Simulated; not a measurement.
# Cs3Cl9Mn2, r2SCAN: a self-consistent calculation at fixed positions

Program: an electronic-structure code (development build), plane waves with its own PAW datasets. The cell is a crystal's, with a point defect. It was generated, and needn't be a real material.

## Input

Lengths are in Å, energies in eV and positions fractional. Keys for the starting density, mixing and convergence are left out.

```yaml
crystal:
  lattice:
    - [3.595052, 6.320375, 0.051076]
    - [-3.647113, 6.350432, 0.002269]
    - [0.078317, -4.185133, 9.107234]
  atoms:
    - { symbol: Cs, position: [0.242624, 0.208805, 0.660062] }
    - { symbol: Cs, position: [0.780902, 0.801012, 0.365876] }
    - { symbol: Cl, position: [0.736446, 0.232653, 0.674236] }
    - { symbol: Cl, position: [0.752736, 0.649284, 0.668015] }
    - { symbol: Cl, position: [0.235869, 0.725602, 0.682265] }
    - { symbol: Cl, position: [0.278487, 0.753546, 0.338143] }
    - { symbol: Cl, position: [0.748669, 0.286005, 0.340331] }
    - { symbol: Cl, position: [0.264249, 0.256762, 0.323688] }
    - { symbol: Cs, position: [0.016905, 0.968034, 0.001117] }
    - { symbol: Mn, position: [0.60728, 0.593539, 0.845947], spin: 4.5 }
    - { symbol: Mn, position: [0.532163, 0.470043, 0.501092], spin: -4.5 }
    - { symbol: Cl, position: [0.506232, 0.483765, 0.002461] }
    - { symbol: Cl, position: [0.978874, 0.511396, 0.996181] }
    - { symbol: Cl, position: [0.464553, 0.028698, 0.99832] }
kpoints:
  mp_grid: { grid: [3, 3, 2], shift: [0.5, 0.0, 0.0] }
magnetization:
  spin_polarized: true
scf:
  occupations: { method: fermi_dirac }
hamiltonian:
  pseudopotentials: { kind: paw }
  xc: r2scan
basis:
  ecutwfc: 500
```

## Result

- Free energy: -34640.9780 eV per cell, -2474.3556 eV per atom (its zero depends on the PAW datasets)
- Energy extrapolated to zero smearing: -34640.8758 eV per cell
- Valence electrons: 120
- k-points at the start of the run: 10
- Spin: collinear
- Total spin moment of the cell: about -0.1 μB

Electrons near each atom are the smooth valence density's integral over a sphere (radii in Å: Cs 1.40, Cl 1.28, Mn 1.40). The spheres may overlap, only waves up to 11 Å⁻¹ are summed, and the values aren't ionic charges. The spin moments are the program's own, from other spheres that don't overlap.

| Atom | Electrons | Spin moment, μB |
|---|---|---|
| Cs 1 | 6.68 | 0.00 |
| Cs 2 | 6.68 | 0.00 |
| Cl 3 | 6.27 | 0.01 |
| Cl 4 | 6.26 | -0.03 |
| Cl 5 | 6.20 | 0.00 |
| Cl 6 | 6.14 | 0.09 |
| Cl 7 | 6.22 | 0.02 |
| Cl 8 | 6.13 | 0.11 |
| Cs 9 | 6.68 | 0.00 |
| Mn 10 | 13.83 | 4.02 |
| Mn 11 | 13.97 | -3.83 |
| Cl 12 | 6.16 | -0.06 |
| Cl 13 | 6.14 | -0.11 |
| Cl 14 | 6.11 | -0.14 |

Long-wave Fourier components of the smooth valence density, as its integral over the cell times exp(-iG·r), in electrons:

| h k l | d, Å | Re | Im |
|---|---|---|---|
| 0 0 1 | 9.124 | -6.75 | 12.9 |
| 1 1 -1 | 6.160 | -23.3 | -9.82 |
| 0 1 0 | 6.138 | -25.1 | 3.70 |
| 1 0 0 | 6.128 | -22.7 | 9.76 |
| 1 1 0 | 5.768 | 18.1 | -13.6 |
| 0 1 -1 | 5.747 | 12.8 | 17.7 |
| 1 0 -1 | 5.662 | 14.2 | 7.18 |
| 1 0 1 | 4.658 | -0.41 | -7.20 |
| 1 1 -2 | 4.629 | 0.90 | 1.85 |
| 0 1 1 | 4.622 | 0.98 | -4.42 |
| 0 0 2 | 4.562 | 9.28 | 13.0 |
| 1 1 1 | 4.160 | 2.03 | -2.06 |
| 0 1 -2 | 4.151 | 1.31 | 4.36 |
| 1 0 -2 | 4.090 | -0.36 | 10.2 |

This state isn't known to be the ground state.
